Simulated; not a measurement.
# PLiFe4Zn, r2SCAN: a self-consistent calculation at fixed positions

Program: an electronic-structure code (development build), plane waves with its own PAW datasets. The cell is a known structure type with other elements put in, at an estimated volume. It was generated, and needn't be a real material.

## Input

Lengths are in Å, energies in eV and positions fractional. Keys for the starting density, mixing and convergence are left out.

```yaml
crystal:
  lattice:
    - [0.0, 5.145915, 0.0]
    - [5.145915, 0.0, 0.0]
    - [2.572957, 2.572957, -3.997097]
  atoms:
    - { symbol: P, position: [0.75, 0.25, 0.5] }
    - { symbol: Li, position: [0.5, 0.5, 0.0] }
    - { symbol: Fe, position: [0.412, 0.9223, 0.7304] }
    - { symbol: Fe, position: [0.0777, 0.1424, 0.2696] }
    - { symbol: Fe, position: [0.8576, 0.3473, 0.7304] }
    - { symbol: Fe, position: [0.6527, 0.588, 0.2696] }
    - { symbol: Zn, position: [0.0, 0.0, 0.0] }
kpoints:
  mp_grid: { grid: [4, 4, 5], shift: [0.5, 0.5, 0.0] }
magnetization:
  spin_polarized: false
scf:
  occupations: { method: fermi_dirac }
  lower_state_search: "off"
hamiltonian:
  pseudopotentials: { kind: paw }
  xc: r2scan
basis:
  ecutwfc: 500
```

## Result

- Free energy: -22216.4354 eV per cell, -3173.7765 eV per atom (its zero depends on the PAW datasets)
- Energy extrapolated to zero smearing: -22216.1740 eV per cell
- Valence electrons: 84
- k-points at the start of the run: 40
- Spin: not polarised

Electrons near each atom are the smooth valence density's integral over a sphere (radii in Å: P 1.39, Li 1.40, Fe 1.40, Zn 1.40). The spheres may overlap, only waves up to 11 Å⁻¹ are summed, and the values aren't ionic charges.

| Atom | Electrons |
|---|---|
| P 1 | 8.52 |
| Li 2 | 3.56 |
| Fe 3 | 16.15 |
| Fe 4 | 16.15 |
| Fe 5 | 16.15 |
| Fe 6 | 16.15 |
| Zn 7 | 12.33 |

Long-wave Fourier components of the smooth valence density, as its integral over the cell times exp(-iG·r), in electrons:

| h k l | d, Å | Re | Im |
|---|---|---|---|
| 0 1 0 | 4.327 | 8.81 | -11.4 |
| 0 1 1 | 4.327 | 8.81 | 11.4 |
| 1 0 0 | 4.327 | 8.81 | 11.4 |
| 1 0 1 | 4.327 | 8.81 | -11.4 |
| 0 0 1 | 3.997 | 2.47 | 0.00 |
| 1 1 1 | 3.639 | 6.74 | 0.00 |
| 1 -1 0 | 3.639 | 6.74 | 0.00 |
| 1 1 0 | 2.691 | 11.2 | -40.7 |
| 1 -1 1 | 2.691 | 11.2 | -40.7 |
| 1 -1 -1 | 2.691 | 11.2 | 40.7 |
| 1 1 2 | 2.691 | 11.2 | 40.7 |
| 0 2 1 | 2.573 | -27.4 | 0.00 |
| 2 0 1 | 2.573 | -27.4 | 0.00 |
| 0 1 -1 | 2.366 | 4.59 | -3.45 |

This state isn't known to be the ground state.
